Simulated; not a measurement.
# Ba2H2Cl2, a composed functional: a self-consistent calculation at fixed positions

Program: an electronic-structure code (development build), plane waves with its own PAW datasets. The cell is a slab in vacuum. It was generated, and needn't be a real material.

## Input

Lengths are in Å, energies in eV and positions fractional. Keys for the starting density, mixing and convergence are left out.

```yaml
crystal:
  lattice:
    - [4.317606, 0.0, 0.0]
    - [0.088779, 7.186612, 0.0]
    - [0.0, 0.0, 11.267653]
  atoms:
    - { symbol: Ba, position: [0.51468, 0.220035, 0.083813] }
    - { symbol: Ba, position: [0.050542, 0.777205, 0.279524] }
    - { symbol: H, position: [0.02223, 0.990574, 0.094058] }
    - { symbol: H, position: [0.520667, 0.011886, 0.286401] }
    - { symbol: Cl, position: [0.539916, 0.660508, 0.085843] }
    - { symbol: Cl, position: [0.037051, 0.363242, 0.278155] }
kpoints:
  mp_grid: { grid: [4, 3, 1], shift: [0.5, 0.5, 0.0] }
magnetization:
  spin_polarized: false
scf:
  occupations: { method: fermi_dirac }
  lower_state_search: "off"
hamiltonian:
  pseudopotentials: { kind: paw }
  xc: { exchange: { b88: 0.43, rpw86: 0.57 }, correlation: pbe }
basis:
  ecutwfc: 420
```

## Result

- Free energy: -14202.9883 eV per cell, -2367.1647 eV per atom (its zero depends on the PAW datasets)
- Energy extrapolated to zero smearing: -14202.9883 eV per cell
- Valence electrons: 36
- k-points at the start of the run: 6
- Spin: not polarised

Electrons near each atom are the smooth valence density's integral over a sphere (radii in Å: Ba 1.40, H 0.66, Cl 1.28). The spheres may overlap, only waves up to 11 Å⁻¹ are summed, and the values aren't ionic charges.

| Atom | Electrons |
|---|---|
| Ba 1 | 7.30 |
| Ba 2 | 7.33 |
| H 3 | 0.63 |
| H 4 | 0.62 |
| Cl 5 | 6.20 |
| Cl 6 | 6.21 |

Long-wave Fourier components of the smooth valence density, as the integral over the cell of the density times exp(-iG·r), in electrons:

| h k l | d, Å | Re | Im |
|---|---|---|---|
| 0 0 1 | 11.268 | 11.4 | -25.3 |
| 0 1 0 | 7.187 | -2.55 | 0.60 |
| 0 1 1 | 6.059 | 0.86 | 0.20 |
| 0 1 -1 | 6.059 | -1.85 | -3.80 |
| 0 0 2 | 5.634 | -6.44 | -7.29 |
| 0 1 2 | 4.434 | -0.61 | -1.96 |
| 0 1 -2 | 4.434 | 2.62 | -2.42 |
| 1 0 0 | 4.317 | -0.22 | -1.15 |
| 1 0 1 | 4.032 | -11.0 | -2.29 |
| 1 0 -1 | 4.032 | -7.40 | 5.89 |
| 0 0 3 | 3.756 | 5.17 | -1.59 |
| 1 1 0 | 3.721 | -0.51 | 2.00 |
| 1 -1 0 | 3.681 | -0.79 | -2.12 |
| 0 2 0 | 3.593 | -9.02 | 0.20 |

This state isn't known to be the ground state.
